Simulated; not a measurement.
# Na2MgC2O6, PBE: a self-consistent calculation at fixed positions

Program: an electronic-structure code (development build), plane waves with its own PAW datasets. The cell is strained, with displaced atoms. It was generated, and needn't be a real material.

## Input

Lengths are in Å, energies in eV and positions fractional. Keys for the starting density, mixing and convergence are left out.

```yaml
crystal:
  lattice:
    - [2.391726, 4.15553, 0.017156]
    - [-2.397768, 4.159018, -0.04359]
    - [0.069244, -2.788404, 5.422721]
  atoms:
    - { symbol: Na, position: [0.202937, 0.214237, 0.633296] }
    - { symbol: Na, position: [0.831918, 0.802666, 0.386988] }
    - { symbol: Mg, position: [0.997501, 0.008499, 0.005712] }
    - { symbol: C, position: [0.610886, 0.598522, 0.782069] }
    - { symbol: C, position: [0.434697, 0.414703, 0.239374] }
    - { symbol: O, position: [0.772817, 0.281915, 0.741227] }
    - { symbol: O, position: [0.676502, 0.821879, 0.760572] }
    - { symbol: O, position: [0.307474, 0.651793, 0.769605] }
    - { symbol: O, position: [0.1691, 0.706448, 0.230509] }
    - { symbol: O, position: [0.313435, 0.222652, 0.228472] }
    - { symbol: O, position: [0.764418, 0.318787, 0.261217] }
kpoints:
  mp_grid: { grid: [5, 5, 4], shift: [0.0, 0.0, 0.5] }
magnetization:
  spin_polarized: false
scf:
  occupations: { method: fermi_dirac, width: 0.1148 }
  lower_state_search: "off"
hamiltonian:
  pseudopotentials: { kind: paw }
  xc: pbe
basis:
  ecutwfc: 420
```

## Result

- Free energy: -8806.4351 eV per cell, -800.5850 eV per atom (its zero depends on the PAW datasets)
- Energy extrapolated to zero smearing: -8806.4351 eV per cell
- Valence electrons: 72
- k-points at the start of the run: 50
- Spin: not polarised

Electrons near each atom are the smooth valence density's integral over a sphere (radii in Å: Na 1.40, Mg 1.40, C 1.06, O 0.95). The spheres may overlap, only waves up to 11 Å⁻¹ are summed, and the values aren't ionic charges.

| Atom | Electrons |
|---|---|
| Na 1 | 8.56 |
| Na 2 | 8.68 |
| Mg 3 | 9.99 |
| C 4 | 5.74 |
| C 5 | 5.46 |
| O 6 | 6.02 |
| O 7 | 5.95 |
| O 8 | 5.97 |
| O 9 | 5.95 |
| O 10 | 6.01 |
| O 11 | 5.89 |

Long-wave Fourier components of the smooth valence density, as the integral over the cell of the density times exp(-iG·r), in electrons:

| h k l | d, Å | Re | Im |
|---|---|---|---|
| 0 0 1 | 5.412 | -0.11 | 0.42 |
| 1 0 0 | 4.036 | 7.00 | 0.83 |
| 1 1 -1 | 4.033 | 2.08 | -0.23 |
| 0 1 0 | 3.999 | 3.24 | -1.44 |
| 0 1 -1 | 3.734 | 5.52 | 0.24 |
| 1 1 0 | 3.691 | 6.29 | 2.82 |
| 1 0 -1 | 3.666 | 4.62 | 2.98 |
| 1 0 1 | 2.928 | 1.27 | -6.04 |
| 1 1 -2 | 2.913 | 5.14 | -2.21 |
| 0 1 1 | 2.867 | 3.47 | 0.84 |
| 0 0 2 | 2.706 | -21.1 | -0.50 |
| 0 1 -2 | 2.589 | 26.6 | 2.52 |
| 1 1 1 | 2.551 | 23.3 | -1.96 |
| 1 0 -2 | 2.534 | 24.4 | 0.60 |

This state isn't known to be the ground state.
